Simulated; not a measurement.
# Bi2TeSe2, a composed functional: a self-consistent calculation at fixed positions

Program: an electronic-structure code (development build), plane waves with its own PAW datasets. The cell is a crystal's, with a point defect. It was generated, and needn't be a real material.

## Input

Lengths are in Å, energies in eV and positions fractional. Keys for the starting density, mixing and convergence are left out.

```yaml
crystal:
  lattice:
    - [4.14023, 0.059673, -0.075762]
    - [-2.018436, 3.608044, 0.200649]
    - [-2.228798, 1.619179, 9.714041]
  atoms:
    - { symbol: Bi, position: [0.396348, 0.604219, 0.188707] }
    - { symbol: Bi, position: [0.607324, 0.382687, 0.812519] }
    - { symbol: Te, position: [0.212924, 0.794157, 0.630135] }
    - { symbol: Se, position: [0.773632, 0.221228, 0.365314] }
    - { symbol: Se, position: [0.003903, 0.0109, 0.000185] }
kpoints:
  mp_grid: { grid: [5, 5, 2], shift: [0.0, 0.0, 0.0] }
magnetization:
  spin_polarized: false
scf:
  occupations: { method: fermi_dirac, width: 0.118 }
  lower_state_search: "off"
hamiltonian:
  pseudopotentials: { kind: paw }
  xc:
    exchange: { pbe: { weight: 1.0, kappa: 0.581, mu: 0.173 } }
    correlation: lyp
basis:
  ecutwfc: 420
```

## Result

- Free energy: -42398.1085 eV per cell, -8479.6217 eV per atom (its zero depends on the PAW datasets)
- Energy extrapolated to zero smearing: -42398.0949 eV per cell
- Valence electrons: 78
- k-points at the start of the run: 26
- Spin: not polarised

Electrons near each atom are the smooth valence density's integral over a sphere (radii in Å: Bi 1.40, Te 1.40, Se 1.40). The spheres may overlap, only waves up to 11 Å⁻¹ are summed, and the values aren't ionic charges.

| Atom | Electrons |
|---|---|
| Bi 1 | 12.69 |
| Bi 2 | 12.80 |
| Te 3 | 14.11 |
| Se 4 | 14.90 |
| Se 5 | 15.07 |

Long-wave Fourier components of the smooth valence density, as its integral over the cell times exp(-iG·r), in electrons:

| h k l | d, Å | Re | Im |
|---|---|---|---|
| 0 0 1 | 9.588 | 5.37 | -0.56 |
| 0 0 2 | 4.794 | -4.87 | 0.96 |
| 1 0 0 | 3.619 | 1.71 | 1.31 |
| 0 1 1 | 3.594 | -2.27 | 0.63 |
| 0 1 0 | 3.557 | 2.97 | -2.91 |
| 1 -1 -1 | 3.553 | 4.05 | 0.57 |
| 1 0 -1 | 3.521 | -2.37 | -1.50 |
| 1 -1 0 | 3.382 | -4.69 | -0.98 |
| 1 -1 -2 | 3.283 | 7.75 | 3.08 |
| 1 0 1 | 3.264 | 9.64 | -0.48 |
| 0 1 2 | 3.201 | 48.2 | -0.20 |
| 0 0 3 | 3.196 | 13.0 | -0.04 |
| 0 1 -1 | 3.125 | 8.62 | -0.94 |
| 1 0 -2 | 3.061 | 46.8 | -0.45 |

This state isn't known to be the ground state.
